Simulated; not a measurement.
# V6Ga2, a composed functional: a self-consistent calculation at fixed positions

Program: an electronic-structure code (development build), plane waves with its own PAW datasets. The cell is a known structure type with other elements put in, at an estimated volume. It was generated, and needn't be a real material.

## Input

Lengths are in Å, energies in eV and positions fractional. Keys for the starting density, mixing and convergence are left out.

```yaml
crystal:
  lattice:
    - [4.626701, 0.0, 0.0]
    - [0.0, 4.626701, 0.0]
    - [0.0, 0.0, 4.626701]
  atoms:
    - { symbol: V, position: [0.25, 0.0, 0.5] }
    - { symbol: V, position: [0.5, 0.75, 0.0] }
    - { symbol: V, position: [0.75, 0.0, 0.5] }
    - { symbol: V, position: [0.5, 0.25, 0.0] }
    - { symbol: V, position: [0.0, 0.5, 0.75] }
    - { symbol: V, position: [0.0, 0.5, 0.25] }
    - { symbol: Ga, position: [0.0, 0.0, 0.0] }
    - { symbol: Ga, position: [0.5, 0.5, 0.5] }
kpoints:
  mp_grid: { grid: [4, 4, 4], shift: [0.5, 0.5, 0.5] }
magnetization:
  spin_polarized: false
scf:
  occupations: { method: fermi_dirac }
  lower_state_search: "off"
hamiltonian:
  pseudopotentials: { kind: paw }
  xc: { exchange: slater, correlation: pbe }
basis:
  ecutwfc: 420
```

## Result

- Free energy: -24367.2744 eV per cell, -3045.9093 eV per atom (its zero depends on the PAW datasets)
- Energy extrapolated to zero smearing: -24367.0532 eV per cell
- Valence electrons: 104
- k-points at the start of the run: 4
- Spin: not polarised

Electrons near each atom are the smooth valence density's integral over a sphere (radii in Å: V 1.40, Ga 1.40). The spheres may overlap, only waves up to 11 Å⁻¹ are summed, and the values aren't ionic charges.

| Atom | Electrons |
|---|---|
| V 1 | 12.79 |
| V 2 | 12.79 |
| V 3 | 12.79 |
| V 4 | 12.79 |
| V 5 | 12.79 |
| V 6 | 12.79 |
| Ga 7 | 12.76 |
| Ga 8 | 12.76 |

Long-wave Fourier components of the smooth valence density, as its integral over the cell times exp(-iG·r), in electrons:

| h k l | d, Å | Re | Im |
|---|---|---|---|
| 0 1 1 | 3.272 | 1.30 | 0.00 |
| 0 1 -1 | 3.272 | 1.30 | 0.00 |
| 1 0 1 | 3.272 | 1.30 | 0.00 |
| 1 0 -1 | 3.272 | 1.30 | 0.00 |
| 1 1 0 | 3.272 | 1.30 | 0.00 |
| 1 -1 0 | 3.272 | 1.30 | 0.00 |
| 0 0 2 | 2.313 | 28.8 | 0.00 |
| 0 2 0 | 2.313 | 28.8 | 0.00 |
| 2 0 0 | 2.313 | 28.8 | 0.00 |
| 0 1 2 | 2.069 | 23.4 | 0.00 |
| 0 1 -2 | 2.069 | 23.4 | 0.00 |
| 0 2 1 | 2.069 | -23.4 | 0.00 |
| 0 2 -1 | 2.069 | -23.4 | 0.00 |
| 1 0 2 | 2.069 | -23.4 | 0.00 |

This state isn't known to be the ground state.
